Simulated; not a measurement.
# Nd2Mn2Eu2, PBE: a self-consistent calculation at fixed positions

Program: an electronic-structure code (development build), plane waves with its own PAW datasets. The cell is disordered. It was generated, and needn't be a real material.

## Input

Lengths are in Å, energies in eV and positions fractional. Keys for the starting density, mixing and convergence are left out.

```yaml
crystal:
  lattice:
    - [5.790632, -1.52594, -0.371351]
    - [-0.174464, 5.22345, -0.65363]
    - [-1.648092, -0.518468, 6.198209]
  atoms:
    - { symbol: Nd, position: [0.160011, 0.265114, 0.321049] }
    - { symbol: Nd, position: [0.544472, 0.006204, 0.187448] }
    - { symbol: Mn, position: [0.331945, 0.480382, 0.820202] }
    - { symbol: Mn, position: [0.685605, 0.436427, 0.61819] }
    - { symbol: Eu, position: [0.133206, 0.882284, 0.667076] }
    - { symbol: Eu, position: [0.842005, 0.596778, 0.110857] }
kpoints:
  mp_grid: { grid: [4, 4, 3], shift: [0.5, 0.5, 0.5] }
magnetization:
  spin_polarized: false
scf:
  occupations: { method: fermi_dirac }
  lower_state_search: "off"
hamiltonian:
  pseudopotentials: { kind: paw }
  xc: pbe
basis:
  ecutwfc: 420
```

## Result

- Free energy: -39971.1811 eV per cell, -6661.8635 eV per atom (its zero depends on the PAW datasets)
- Energy extrapolated to zero smearing: -39969.9287 eV per cell
- Valence electrons: 92
- k-points at the start of the run: 24
- Spin: not polarised

Electrons near each atom are the smooth valence density's integral over a sphere (radii in Å: Nd 1.40, Mn 1.40, Eu 1.40). The spheres may overlap, only waves up to 11 Å⁻¹ are summed, and the values aren't ionic charges.

| Atom | Electrons |
|---|---|
| Nd 1 | 11.68 |
| Nd 2 | 11.64 |
| Mn 3 | 14.25 |
| Mn 4 | 14.12 |
| Eu 5 | 14.82 |
| Eu 6 | 14.90 |

Long-wave Fourier components of the smooth valence density, as its integral over the cell times exp(-iG·r), in electrons:

| h k l | d, Å | Re | Im |
|---|---|---|---|
| 0 0 1 | 5.894 | -0.94 | 4.25 |
| 1 0 0 | 5.380 | 0.43 | -4.10 |
| 1 0 -1 | 4.959 | -16.7 | 6.77 |
| 0 1 0 | 4.839 | -16.7 | -0.59 |
| 1 -1 0 | 4.463 | 6.16 | -19.6 |
| 0 1 -1 | 4.431 | 1.61 | 20.5 |
| 1 -1 -1 | 3.606 | -10.5 | 0.65 |
| 1 -1 1 | 3.512 | 5.35 | 15.3 |
| 1 0 1 | 3.410 | 7.90 | 0.07 |
| 1 1 -1 | 3.336 | -9.90 | -27.1 |
| 0 1 1 | 3.296 | -9.48 | -3.90 |
| 1 1 0 | 3.096 | -0.13 | -3.15 |
| 1 0 -2 | 3.096 | -21.5 | 17.5 |
| 0 0 2 | 2.947 | -17.3 | -19.2 |

This state isn't known to be the ground state.
